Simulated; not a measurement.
# ScGa2, a composed functional: a self-consistent calculation at fixed positions

Program: an electronic-structure code (development build), plane waves with its own PAW datasets. The cell is a known structure type with other elements put in, then strained and with its atoms displaced. It was generated, and needn't be a real material.

## Input

Lengths are in Å, energies in eV and positions fractional. Keys for the starting density, mixing and convergence are left out.

```yaml
crystal:
  lattice:
    - [3.874421, 0.04176, -0.071141]
    - [-1.901045, 3.412903, 0.014737]
    - [-0.069693, -0.023567, 3.766556]
  atoms:
    - { symbol: Sc, position: [0.068094, 0.016815, 0.03978] }
    - { symbol: Ga, position: [0.34541, 0.713128, 0.54157] }
    - { symbol: Ga, position: [0.660271, 0.325742, 0.482338] }
kpoints:
  mp_grid: { grid: [5, 5, 5], shift: [0.0, 0.5, 0.5] }
magnetization:
  spin_polarized: false
scf:
  occupations: { method: fermi_dirac }
  lower_state_search: "off"
hamiltonian:
  pseudopotentials: { kind: paw }
  xc: { exchange: r2scan, correlation: pbe }
basis:
  ecutwfc: 500
```

## Result

- Free energy: -9720.8400 eV per cell, -3240.2800 eV per atom (its zero depends on the PAW datasets)
- Energy extrapolated to zero smearing: -9720.8201 eV per cell
- Valence electrons: 37
- k-points at the start of the run: 63
- Spin: not polarised

Electrons near each atom are the smooth valence density's integral over a sphere (radii in Å: Sc 1.40, Ga 1.40). The spheres may overlap, only waves up to 11 Å⁻¹ are summed, and the values aren't ionic charges.

| Atom | Electrons |
|---|---|
| Sc 1 | 9.60 |
| Ga 2 | 12.72 |
| Ga 3 | 12.72 |

Long-wave Fourier components of the smooth valence density, as its integral over the cell times exp(-iG·r), in electrons:

| h k l | d, Å | Re | Im |
|---|---|---|---|
| 0 0 1 | 3.764 | -12.7 | -0.38 |
| 0 1 0 | 3.433 | 0.20 | 0.10 |
| 1 0 0 | 3.403 | -4.45 | -2.72 |
| 1 -1 0 | 3.343 | -4.97 | -3.40 |
| 1 0 -1 | 2.574 | 11.8 | -0.60 |
| 0 1 -1 | 2.552 | 13.8 | 0.38 |
| 1 -1 -1 | 2.532 | 17.2 | 1.78 |
| 0 1 1 | 2.522 | 7.64 | -2.39 |
| 1 0 1 | 2.478 | 15.3 | -4.28 |
| 1 -1 1 | 2.468 | 11.4 | -2.59 |
| 1 1 0 | 1.989 | 16.7 | -3.91 |
| 1 -2 0 | 1.952 | 16.4 | 2.05 |
| 2 -1 0 | 1.936 | 16.1 | -1.47 |
| 0 0 2 | 1.882 | 15.4 | -3.60 |

This state isn't known to be the ground state.
